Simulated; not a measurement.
# Ho2O8Ta2, r2SCAN: a self-consistent calculation at fixed positions

Program: an electronic-structure code (development build), plane waves with its own PAW datasets. The cell is a known structure type with other elements put in, at an estimated volume. It was generated, and needn't be a real material.

## Input

Lengths are in Å, energies in eV and positions fractional. Keys for the starting density, mixing and convergence are left out.

```yaml
crystal:
  lattice:
    - [5.319519, 0.0, 0.0]
    - [0.0, 5.47314, 0.0]
    - [-0.576482, 0.0, 5.099278]
  atoms:
    - { symbol: Ho, position: [0.25, 0.7658, 0.0] }
    - { symbol: Ho, position: [0.75, 0.2342, 0.0] }
    - { symbol: O, position: [0.489, 0.434, 0.268] }
    - { symbol: O, position: [0.011, 0.434, 0.732] }
    - { symbol: O, position: [0.511, 0.566, 0.732] }
    - { symbol: O, position: [0.989, 0.566, 0.268] }
    - { symbol: Ta, position: [0.25, 0.3056, 0.5] }
    - { symbol: Ta, position: [0.75, 0.6944, 0.5] }
    - { symbol: O, position: [0.102, 0.084, 0.252] }
    - { symbol: O, position: [0.398, 0.084, 0.748] }
    - { symbol: O, position: [0.898, 0.916, 0.748] }
    - { symbol: O, position: [0.602, 0.916, 0.252] }
kpoints:
  mp_grid: { grid: [4, 4, 4], shift: [0.0, 0.0, 0.5] }
magnetization:
  spin_polarized: false
scf:
  occupations: { method: fermi_dirac }
  lower_state_search: standard
hamiltonian:
  pseudopotentials: { kind: paw }
  xc: r2scan
basis:
  ecutwfc: 500
```

## Result

- Free energy: -47113.0348 eV per cell, -3926.0862 eV per atom (its zero depends on the PAW datasets)
- Energy extrapolated to zero smearing: -47112.6658 eV per cell
- Valence electrons: 116
- k-points at the start of the run: 24
- Spin: not polarised

Electrons near each atom are the smooth valence density's integral over a sphere (radii in Å: Ho 1.40, O 0.95, Ta 1.40). The spheres may overlap, only waves up to 11 Å⁻¹ are summed, and the values aren't ionic charges.

| Atom | Electrons |
|---|---|
| Ho 1 | 18.85 |
| Ho 2 | 18.85 |
| O 3 | 5.81 |
| O 4 | 5.81 |
| O 5 | 5.81 |
| O 6 | 5.81 |
| Ta 7 | 11.97 |
| Ta 8 | 11.97 |
| O 9 | 5.81 |
| O 10 | 5.81 |
| O 11 | 5.81 |
| O 12 | 5.81 |

Long-wave Fourier components of the smooth valence density, as its integral over the cell times exp(-iG·r), in electrons:

| h k l | d, Å | Re | Im |
|---|---|---|---|
| 0 1 0 | 5.473 | -4.42 | 0.00 |
| 0 0 1 | 5.099 | 12.6 | 0.00 |
| 1 1 0 | 3.802 | 8.82 | 0.00 |
| 1 -1 0 | 3.802 | -8.82 | 0.00 |
| 0 1 1 | 3.731 | 10.2 | 0.00 |
| 0 1 -1 | 3.731 | 10.2 | 0.00 |
| 1 1 -1 | 3.174 | 40.8 | 0.00 |
| 1 -1 -1 | 3.174 | -40.8 | 0.00 |
| 1 1 1 | 2.937 | 38.2 | 0.00 |
| 1 -1 1 | 2.937 | -38.2 | 0.00 |
| 0 2 0 | 2.737 | -13.7 | 0.00 |
| 2 0 0 | 2.643 | -14.4 | 0.00 |
| 0 0 2 | 2.550 | 2.45 | 0.00 |
| 2 0 -1 | 2.462 | -2.08 | 0.00 |

This state isn't known to be the ground state.
